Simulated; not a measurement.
# Sr4Pt8, a composed functional: a self-consistent calculation at fixed positions

Program: an electronic-structure code (development build), plane waves with its own PAW datasets. The cell is a known structure type with other elements put in, then strained and with its atoms displaced. It was generated, and needn't be a real material.

## Input

Lengths are in Å, energies in eV and positions fractional. Keys for the starting density, mixing and convergence are left out.

```yaml
crystal:
  lattice:
    - [6.379881, -0.000202, 0.070777]
    - [-3.190115, 5.616226, -0.116354]
    - [0.114088, -0.150699, 10.536985]
  atoms:
    - { symbol: Sr, position: [0.319541, 0.636018, 0.061954] }
    - { symbol: Sr, position: [0.671634, 0.336545, 0.551913] }
    - { symbol: Sr, position: [0.332713, 0.649601, 0.457959] }
    - { symbol: Sr, position: [0.674488, 0.339491, 0.932722] }
    - { symbol: Pt, position: [0.984795, 0.992714, 0.0006] }
    - { symbol: Pt, position: [0.979204, 0.995488, 0.512875] }
    - { symbol: Pt, position: [0.819081, 0.672314, 0.24594] }
    - { symbol: Pt, position: [0.169027, 0.836279, 0.742258] }
    - { symbol: Pt, position: [0.346472, 0.174639, 0.252369] }
    - { symbol: Pt, position: [0.171549, 0.318789, 0.75165] }
    - { symbol: Pt, position: [0.841196, 0.164781, 0.235643] }
    - { symbol: Pt, position: [0.652621, 0.831677, 0.741977] }
kpoints:
  mp_grid: { grid: [3, 3, 2], shift: [0.5, 0.5, 0.5] }
magnetization:
  spin_polarized: false
scf:
  occupations: { method: methfessel_paxton, width: 0.039 }
  lower_state_search: "off"
hamiltonian:
  pseudopotentials: { kind: paw }
  xc: { exchange: { rpbe: 0.69, pbe: 0.31 }, correlation: pbe }
basis:
  ecutwfc: 420
```

## Result

- Free energy: -114455.6449 eV per cell, -9537.9704 eV per atom (its zero depends on the PAW datasets)
- Energy extrapolated to zero smearing: -114455.6449 eV per cell
- Valence electrons: 184
- k-points at the start of the run: 9
- Spin: not polarised

Electrons near each atom are the smooth valence density's integral over a sphere (radii in Å: Sr 1.40, Pt 1.40). The spheres may overlap, only waves up to 11 Å⁻¹ are summed, and the values aren't ionic charges.

| Atom | Electrons |
|---|---|
| Sr 1 | 7.90 |
| Sr 2 | 7.91 |
| Sr 3 | 7.92 |
| Sr 4 | 7.90 |
| Pt 5 | 16.58 |
| Pt 6 | 16.58 |
| Pt 7 | 16.56 |
| Pt 8 | 16.57 |
| Pt 9 | 16.56 |
| Pt 10 | 16.57 |
| Pt 11 | 16.56 |
| Pt 12 | 16.57 |

Long-wave Fourier components of the smooth valence density, as its integral over the cell times exp(-iG·r), in electrons:

| h k l | d, Å | Re | Im |
|---|---|---|---|
| 0 0 1 | 10.532 | -0.42 | 2.18 |
| 0 1 0 | 5.614 | 30.6 | -0.63 |
| 1 0 0 | 5.547 | 29.0 | 3.31 |
| 1 -1 0 | 5.545 | 35.2 | 3.93 |
| 0 0 2 | 5.266 | -38.7 | -8.75 |
| 0 1 -1 | 5.014 | 16.8 | -4.75 |
| 1 -1 1 | 4.975 | -15.8 | -0.74 |
| 1 0 1 | 4.918 | 21.1 | 1.57 |
| 1 0 -1 | 4.898 | -16.9 | 0.13 |
| 0 1 1 | 4.896 | -17.9 | 0.56 |
| 1 -1 -1 | 4.841 | 15.7 | 1.43 |
| 0 1 -2 | 3.897 | -0.92 | 5.41 |
| 1 -1 2 | 3.884 | 6.53 | 1.58 |
| 1 0 2 | 3.829 | 9.21 | -1.05 |

This state isn't known to be the ground state.
